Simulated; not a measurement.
# CaSbO6, r2SCAN: a self-consistent calculation at fixed positions

Program: an electronic-structure code (development build), plane waves with its own PAW datasets. The cell is a crystal's, with a point defect. It was generated, and needn't be a real material.

## Input

Lengths are in Å, energies in eV and positions fractional. Keys for the starting density, mixing and convergence are left out.

```yaml
crystal:
  lattice:
    - [5.446364, -0.03841, 0.015367]
    - [-2.756446, 4.707698, -0.016715]
    - [0.014727, -0.009993, 5.157833]
  atoms:
    - { symbol: Ca, position: [0.99792, 0.996946, 0.003804] }
    - { symbol: Sb, position: [0.325193, 0.673944, 0.482388] }
    - { symbol: O, position: [0.368535, 0.011258, 0.290099] }
    - { symbol: O, position: [0.001135, 0.373975, 0.303717] }
    - { symbol: O, position: [0.64222, 0.643661, 0.294943] }
    - { symbol: O, position: [0.982014, 0.614799, 0.703241] }
    - { symbol: O, position: [0.636259, 0.991576, 0.719107] }
    - { symbol: O, position: [0.370787, 0.366337, 0.695842] }
kpoints:
  mp_grid: { grid: [4, 4, 4], shift: [0.0, 0.5, 0.0] }
magnetization:
  spin_polarized: false
scf:
  occupations: { method: gaussian, width: 0.0338 }
  lower_state_search: "off"
hamiltonian:
  pseudopotentials: { kind: paw }
  xc: r2scan
total_charge: 1
basis:
  ecutwfc: 500
```

## Result

- Free energy: -11720.2298 eV per cell, -1465.0287 eV per atom (its zero depends on the PAW datasets)
- Energy extrapolated to zero smearing: -11720.2275 eV per cell
- Valence electrons: 60
- k-points at the start of the run: 32
- Spin: not polarised

Electrons near each atom are the smooth valence density's integral over a sphere (radii in Å: Ca 1.40, Sb 1.40, O 0.95). The spheres may overlap, only waves up to 11 Å⁻¹ are summed, and the values aren't ionic charges.

| Atom | Electrons |
|---|---|
| Ca 1 | 8.24 |
| Sb 2 | 13.52 |
| O 3 | 5.38 |
| O 4 | 5.42 |
| O 5 | 5.35 |
| O 6 | 5.32 |
| O 7 | 5.32 |
| O 8 | 5.28 |

Long-wave Fourier components of the smooth valence density, as its integral over the cell times exp(-iG·r), in electrons:

| h k l | d, Å | Re | Im |
|---|---|---|---|
| 0 0 1 | 5.158 | -13.2 | -1.50 |
| 1 -1 0 | 4.738 | -2.53 | 8.94 |
| 0 1 0 | 4.688 | -1.81 | 9.95 |
| 1 0 0 | 4.681 | -1.30 | -8.91 |
| 1 -1 1 | 3.501 | 12.5 | -7.33 |
| 1 -1 -1 | 3.478 | 11.8 | -8.24 |
| 0 1 -1 | 3.476 | 11.4 | -8.03 |
| 1 0 1 | 3.471 | 9.27 | 9.00 |
| 0 1 1 | 3.463 | 13.5 | -8.03 |
| 1 0 -1 | 3.461 | 12.5 | 8.59 |
| 1 -2 0 | 2.727 | 3.48 | 0.80 |
| 2 -1 0 | 2.723 | 1.19 | 1.26 |
| 1 1 0 | 2.694 | 0.05 | -0.16 |
| 0 0 2 | 2.579 | -7.10 | 1.83 |

This state isn't known to be the ground state.
